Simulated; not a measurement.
# Al2W2O8, a composed functional: a self-consistent calculation at fixed positions

Program: an electronic-structure code (development build), plane waves with its own PAW datasets. The cell is a slab in vacuum. It was generated, and needn't be a real material.

## Input

Lengths are in Å, energies in eV and positions fractional. Keys for the starting density, mixing and convergence are left out.

```yaml
crystal:
  lattice:
    - [5.290303, 0.0, 0.0]
    - [2.144744, 5.011455, 0.0]
    - [0.0, 0.0, 20.72376949]
  atoms:
    - { symbol: Al, position: [0.258706, 0.253935, 0.52606701] }
    - { symbol: Al, position: [0.726369, 0.735103, 0.52031972] }
    - { symbol: W, position: [0.76792, 0.225615, 0.41077261] }
    - { symbol: W, position: [0.222856, 0.768621, 0.41015704] }
    - { symbol: O, position: [0.390429, 0.883838, 0.56746011] }
    - { symbol: O, position: [0.09363, 0.597705, 0.47759442] }
    - { symbol: O, position: [0.602483, 0.092863, 0.47679527] }
    - { symbol: O, position: [0.897147, 0.386453, 0.56552582] }
    - { symbol: O, position: [0.112742, 0.111552, 0.45844269] }
    - { symbol: O, position: [0.880684, 0.87043, 0.58548934] }
    - { symbol: O, position: [0.37872, 0.392223, 0.58984296] }
    - { symbol: O, position: [0.594085, 0.592977, 0.45228109] }
kpoints:
  mp_grid: { grid: [4, 4, 1], shift: [0.5, 0.5, 0.0] }
magnetization:
  spin_polarized: false
scf:
  occupations: { method: fermi_dirac }
  lower_state_search: "off"
hamiltonian:
  pseudopotentials: { kind: paw }
  xc: { exchange: pbe, correlation: pbe }
efield:
  axis: 3
  dipole_correction: true
basis:
  ecutwfc: 420
```

## Result

- Free energy: -26370.7650 eV per cell, -2197.5637 eV per atom (its zero depends on the PAW datasets)
- Energy extrapolated to zero smearing: -26370.5653 eV per cell
- Valence electrons: 82
- k-points at the start of the run: 8
- Spin: not polarised

Electrons near each atom are the smooth valence density's integral over a sphere (radii in Å: Al 1.40, W 1.40, O 0.95). The spheres may overlap, only waves up to 11 Å⁻¹ are summed, and the values aren't ionic charges.

| Atom | Electrons |
|---|---|
| Al 1 | 3.63 |
| Al 2 | 3.50 |
| W 3 | 12.59 |
| W 4 | 12.51 |
| O 5 | 5.43 |
| O 6 | 5.70 |
| O 7 | 5.72 |
| O 8 | 5.44 |
| O 9 | 5.77 |
| O 10 | 5.26 |
| O 11 | 5.33 |
| O 12 | 5.76 |

Long-wave Fourier components of the smooth valence density, as its integral over the cell times exp(-iG·r), in electrons:

| h k l | d, Å | Re | Im |
|---|---|---|---|
| 0 0 1 | 20.724 | -73.2 | -7.57 |
| 0 0 2 | 10.362 | 50.3 | 12.2 |
| 0 0 3 | 6.908 | -21.3 | -13.1 |
| 0 0 4 | 5.181 | -4.60 | 11.2 |
| 0 1 0 | 5.011 | 1.92 | 0.35 |
| 0 1 1 | 4.871 | -1.72 | -1.96 |
| 0 1 -1 | 4.871 | -1.47 | 1.46 |
| 1 0 0 | 4.864 | 2.73 | -0.36 |
| 1 0 1 | 4.735 | -1.99 | -1.19 |
| 1 0 -1 | 4.735 | -2.70 | 1.75 |
| 0 1 2 | 4.511 | 1.09 | 2.67 |
| 0 1 -2 | 4.511 | 0.49 | -2.71 |
| 1 1 0 | 4.481 | 15.8 | 0.66 |
| 1 0 2 | 4.403 | 0.81 | 2.16 |

This state isn't known to be the ground state.
